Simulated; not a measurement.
# Cs4O6Pb4, RPBE: a self-consistent calculation at fixed positions

Program: an electronic-structure code (development build), plane waves with its own PAW datasets. The cell is a slab in vacuum. It was generated, and needn't be a real material.

## Input

Lengths are in Å, energies in eV and positions fractional. Keys for the starting density, mixing and convergence are left out.

```yaml
crystal:
  lattice:
    - [7.694406, 0.0, 0.0]
    - [-2.13359, 6.977803, 0.0]
    - [0.0, 0.0, 22.04513347]
  atoms:
    - { symbol: Cs, position: [0.611778, 0.570407, 0.61442737] }
    - { symbol: Cs, position: [0.028223, 0.04964, 0.61002862] }
    - { symbol: Cs, position: [0.81517, 0.26885, 0.47243077] }
    - { symbol: Cs, position: [0.360327, 0.829844, 0.45377857] }
    - { symbol: O, position: [0.085289, 0.032658, 0.47685646] }
    - { symbol: O, position: [0.811898, 0.311414, 0.59418267] }
    - { symbol: O, position: [0.491671, 0.236971, 0.40379219] }
    - { symbol: O, position: [0.669144, 0.906555, 0.53898192] }
    - { symbol: O, position: [0.183096, 0.457439, 0.41464178] }
    - { symbol: O, position: [0.713566, 0.926269, 0.38557263] }
    - { symbol: Pb, position: [0.319961, 0.31637, 0.47278344] }
    - { symbol: Pb, position: [0.578593, 0.063587, 0.60053839] }
    - { symbol: Pb, position: [0.831663, 0.809423, 0.46957739] }
    - { symbol: Pb, position: [0.084222, 0.570149, 0.59856964] }
kpoints:
  mp_grid: { grid: [3, 3, 1], shift: [0.5, 0.5, 0.0] }
magnetization:
  spin_polarized: false
scf:
  occupations: { method: fermi_dirac }
  lower_state_search: "off"
hamiltonian:
  pseudopotentials: { kind: paw }
  xc: rpbe
efield:
  axis: 3
  dipole_correction: true
  amplitude: -0.124
basis:
  ecutwfc: 420
```

## Result

- Free energy: -73814.7654 eV per cell, -5272.4832 eV per atom (its zero depends on the PAW datasets)
- Energy extrapolated to zero smearing: -73814.4911 eV per cell
- Valence electrons: 128
- k-points at the start of the run: 5
- Spin: not polarised

Electrons near each atom are the smooth valence density's integral over a sphere (radii in Å: Cs 1.40, O 0.95, Pb 1.40). The spheres may overlap, only waves up to 11 Å⁻¹ are summed, and the values aren't ionic charges.

| Atom | Electrons |
|---|---|
| Cs 1 | 6.73 |
| Cs 2 | 6.73 |
| Cs 3 | 6.77 |
| Cs 4 | 6.73 |
| O 5 | 5.58 |
| O 6 | 5.60 |
| O 7 | 5.38 |
| O 8 | 5.68 |
| O 9 | 5.44 |
| O 10 | 5.32 |
| Pb 11 | 12.06 |
| Pb 12 | 12.19 |
| Pb 13 | 12.03 |
| Pb 14 | 11.92 |

Long-wave Fourier components of the smooth valence density, as the integral over the cell of the density times exp(-iG·r), in electrons:

| h k l | d, Å | Re | Im |
|---|---|---|---|
| 0 0 1 | 22.045 | -111 | 11.8 |
| 0 0 2 | 11.023 | 68.8 | -14.4 |
| 1 0 0 | 7.358 | 0.18 | 11.2 |
| 0 0 3 | 7.348 | -20.6 | 5.09 |
| 1 0 1 | 6.980 | -6.93 | -4.63 |
| 1 0 -1 | 6.980 | 5.31 | -12.8 |
| 0 1 0 | 6.978 | 10.9 | -7.55 |
| 0 1 1 | 6.652 | -10.6 | 4.29 |
| 0 1 -1 | 6.652 | -9.88 | 8.82 |
| 1 0 2 | 6.120 | 13.1 | -3.29 |
| 1 0 -2 | 6.120 | -8.36 | 8.82 |
| 1 -1 0 | 6.017 | 0.30 | 12.0 |
| 0 1 2 | 5.896 | 9.41 | -0.77 |
| 0 1 -2 | 5.896 | 7.69 | -6.79 |

This state isn't known to be the ground state.
